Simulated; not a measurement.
# As4Se6, Hartree-Fock: a self-consistent calculation at fixed positions

Program: an electronic-structure code (development build), plane waves with its own PAW datasets. The cell is strained, with displaced atoms. It was generated, and needn't be a real material.

## Input

Lengths are in Å, energies in eV and positions fractional. Keys for the starting density, mixing and convergence are left out.

```yaml
crystal:
  lattice:
    - [0.037251, 3.804908, -0.120423]
    - [6.596315, -1.835692, -0.07316]
    - [0.987952, 0.307533, -9.461468]
  atoms:
    - { symbol: As, position: [0.227004, 0.437809, 0.859757] }
    - { symbol: As, position: [0.841189, 0.590696, 0.133364] }
    - { symbol: As, position: [0.66575, 0.228853, 0.546028] }
    - { symbol: As, position: [0.389807, 0.769723, 0.454479] }
    - { symbol: Se, position: [0.007699, 0.065448, 0.724748] }
    - { symbol: Se, position: [0.943889, 0.948103, 0.303645] }
    - { symbol: Se, position: [0.757588, 0.555293, 0.661139] }
    - { symbol: Se, position: [0.240948, 0.442369, 0.333336] }
    - { symbol: Se, position: [0.374169, 0.755422, 0.94757] }
    - { symbol: Se, position: [0.601844, 0.263185, 0.032642] }
kpoints:
  mp_grid: { grid: [4, 2, 1], shift: [0, 0, 0] }
magnetization:
  spin_polarized: false
scf:
  occupations: { method: methfessel_paxton, width: 0.1442 }
hamiltonian:
  pseudopotentials: { kind: paw }
  xc: hf
basis:
  ecutwfc: 420
```

## Result

The hybrid ran on the mesh above. Its free energy and density were then corrected to a 5×3×2 mesh, by adding the change that a PBE run showed between the two meshes.

- Free energy: -51840.8471 eV per cell, -5184.0847 eV per atom (its zero depends on the PAW datasets)
- Valence electrons: 156
- k-points at the start of the run: 6
- Spin: not polarised

Electrons near each atom are the smooth valence density's integral over a sphere (radii in Å: As 1.40, Se 1.40). The spheres may overlap, only waves up to 11 Å⁻¹ are summed, and the values aren't ionic charges.

| Atom | Electrons |
|---|---|
| As 1 | 13.77 |
| As 2 | 13.62 |
| As 3 | 13.60 |
| As 4 | 13.66 |
| Se 5 | 14.92 |
| Se 6 | 15.00 |
| Se 7 | 15.05 |
| Se 8 | 14.98 |
| Se 9 | 15.09 |
| Se 10 | 15.01 |

Long-wave Fourier components of the smooth valence density, as its integral over the cell times exp(-iG·r), in electrons:

| h k l | d, Å | Re | Im |
|---|---|---|---|
| 0 0 1 | 9.426 | -2.50 | 2.70 |
| 0 1 0 | 6.565 | -21.0 | 0.79 |
| 0 1 1 | 5.728 | -1.33 | 0.03 |
| 0 1 -1 | 5.101 | -21.3 | 0.74 |
| 0 0 2 | 4.713 | 3.94 | 6.35 |
| 0 1 2 | 4.073 | -15.4 | 4.77 |
| 1 0 0 | 3.661 | 0.17 | 3.10 |
| 1 -1 0 | 3.637 | -0.04 | 5.51 |
| 0 1 -2 | 3.623 | 6.31 | -3.23 |
| 1 0 1 | 3.528 | -6.60 | -7.60 |
| 1 -1 1 | 3.423 | -6.88 | -6.70 |
| 1 -1 -1 | 3.364 | -2.92 | -5.50 |
| 1 0 -1 | 3.309 | -4.02 | -3.60 |
| 0 2 0 | 3.283 | 2.98 | -0.79 |

This state isn't known to be the ground state.
